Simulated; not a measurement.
# Sr2Zn4, r2SCAN: a self-consistent calculation at fixed positions

Program: an electronic-structure code (development build), plane waves with its own PAW datasets. The cell is strained, with displaced atoms. It was generated, and needn't be a real material.

## Input

Lengths are in Å, energies in eV and positions fractional. Keys for the starting density, mixing and convergence are left out.

```yaml
crystal:
  lattice:
    - [-2.445342, 3.841278, 3.875208]
    - [4.836874, -0.098018, 0.06482]
    - [2.285466, 3.927878, -4.059236]
  atoms:
    - { symbol: Sr, position: [0.307753, 0.041285, 0.206315] }
    - { symbol: Sr, position: [0.697701, 0.956535, 0.800767] }
    - { symbol: Zn, position: [0.269866, 0.337572, 0.596165] }
    - { symbol: Zn, position: [0.897547, 0.334547, 0.225908] }
    - { symbol: Zn, position: [0.721244, 0.659499, 0.394891] }
    - { symbol: Zn, position: [0.109499, 0.660125, 0.78152] }
kpoints:
  mp_grid: { grid: [4, 4, 3], shift: [0.5, 0.0, 0.0] }
magnetization:
  spin_polarized: false
scf:
  occupations: { method: fermi_dirac, width: 0.1447 }
  lower_state_search: "off"
hamiltonian:
  pseudopotentials: { kind: paw }
  xc: r2scan
basis:
  ecutwfc: 500
```

## Result

- Free energy: -20414.3680 eV per cell, -3402.3947 eV per atom (its zero depends on the PAW datasets)
- Energy extrapolated to zero smearing: -20414.2464 eV per cell
- Valence electrons: 68
- k-points at the start of the run: 24
- Spin: not polarised

Electrons near each atom are the smooth valence density's integral over a sphere (radii in Å: Sr 1.40, Zn 1.40). The spheres may overlap, only waves up to 11 Å⁻¹ are summed, and the values aren't ionic charges.

| Atom | Electrons |
|---|---|
| Sr 1 | 8.00 |
| Sr 2 | 8.00 |
| Zn 3 | 11.11 |
| Zn 4 | 11.12 |
| Zn 5 | 11.11 |
| Zn 6 | 11.11 |

Long-wave Fourier components of the smooth valence density, as its integral over the cell times exp(-iG·r), in electrons:

| h k l | d, Å | Re | Im |
|---|---|---|---|
| 0 0 1 | 5.699 | -9.16 | -0.68 |
| 1 0 0 | 5.443 | 8.46 | -0.38 |
| 0 1 0 | 4.182 | -8.59 | -0.19 |
| 1 -1 0 | 4.178 | -1.35 | 1.08 |
| 1 -1 -1 | 4.090 | -8.32 | 0.22 |
| 0 1 1 | 4.030 | 0.33 | 0.79 |
| 1 0 -1 | 3.995 | -8.30 | 0.04 |
| 1 0 1 | 3.879 | 16.0 | 0.58 |
| 0 1 -1 | 2.957 | 16.1 | 0.67 |
| 1 -1 1 | 2.931 | -21.9 | -0.55 |
| 0 0 2 | 2.849 | -17.7 | 1.31 |
| 1 -1 -2 | 2.841 | 16.1 | 0.26 |
| 1 1 0 | 2.833 | -15.3 | -0.42 |
| 2 -1 0 | 2.829 | -19.2 | 1.46 |

This state isn't known to be the ground state.
